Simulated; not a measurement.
# B2Ru3Er, r2SCAN: a self-consistent calculation at fixed positions

Program: an electronic-structure code (development build), plane waves with its own PAW datasets. The cell matches entry 1510672 of the Crystallography Open Database, at 1.049 times its volume per atom.

## Input

Lengths are in Å, energies in eV and positions fractional. Keys for the starting density, mixing and convergence are left out.

```yaml
crystal:
  lattice:
    - [5.55530832, 0.0, 0.0]
    - [-2.77765416, 4.81103723, 0.0]
    - [0.0, 0.0, 3.06573353]
  atoms:
    - { symbol: B, position: [0.3333, 0.6667, 0.0], spin: 0.0 }
    - { symbol: B, position: [0.6666, 0.3333, 0.0], spin: 0.0 }
    - { symbol: Ru, position: [0.5, 0.0, 0.5], spin: 2.0 }
    - { symbol: Ru, position: [0.5, 0.5, 0.5], spin: -2.0 }
    - { symbol: Ru, position: [0.0, 0.5, 0.5], spin: 2.0 }
    - { symbol: Er, position: [0.0, 0.0, 0.0], spin: -3.0 }
kpoints:
  mp_grid: { grid: [4, 4, 6], shift: [0.0, 0.0, 0.0] }
magnetization:
  spin_polarized: true
scf:
  occupations: { method: methfessel_paxton, width: 0.017 }
hamiltonian:
  pseudopotentials: { kind: paw }
  xc: r2scan
basis:
  ecutwfc: 500
```

## Result

- Free energy: -30087.7423 eV per cell, -5014.6237 eV per atom (its zero depends on the PAW datasets)
- Energy extrapolated to zero smearing: -30087.7423 eV per cell
- Valence electrons: 76
- k-points at the start of the run: 52 (the crystal's symmetry wasn't imposed)
- Spin: collinear
- Total spin moment of the cell: about -2.8 μB

Electrons near each atom are the smooth valence density's integral over a sphere (radii in Å: B 1.15, Ru 1.40, Er 1.40). The spheres may overlap, only waves up to 11 Å⁻¹ are summed, and the values aren't ionic charges. The spin moments are the program's own, from other spheres that don't overlap.

| Atom | Electrons | Spin moment, μB |
|---|---|---|
| B 1 | 3.05 | 0.00 |
| B 2 | 3.05 | 0.00 |
| Ru 3 | 15.43 | 0.06 |
| Ru 4 | 15.43 | 0.06 |
| Ru 5 | 15.43 | 0.06 |
| Er 6 | 19.84 | -2.99 |

Long-wave Fourier components of the smooth valence density, as its integral over the cell times exp(-iG·r), in electrons:

| h k l | d, Å | Re | Im |
|---|---|---|---|
| 1 0 0 | 4.811 | 2.91 | 0.00 |
| 1 -1 0 | 4.811 | 2.91 | 0.00 |
| 0 1 0 | 4.811 | 2.91 | 0.00 |
| 0 0 1 | 3.066 | -12.1 | 0.00 |
| 2 -1 0 | 2.778 | 6.85 | 0.00 |
| 1 1 0 | 2.778 | 6.85 | 0.00 |
| 1 -2 0 | 2.778 | 6.85 | 0.00 |
| 1 0 1 | 2.585 | 20.1 | 0.00 |
| 1 0 -1 | 2.585 | 20.1 | 0.00 |
| 1 -1 1 | 2.585 | 20.1 | 0.00 |
| 1 -1 -1 | 2.585 | 20.1 | 0.00 |
| 0 1 1 | 2.585 | 20.1 | 0.00 |
| 0 1 -1 | 2.585 | 20.1 | 0.00 |
| 2 0 0 | 2.405 | 33.9 | 0.00 |

This state isn't known to be the ground state. An open f shell has many self-consistent states, and a run often ends in a higher one.
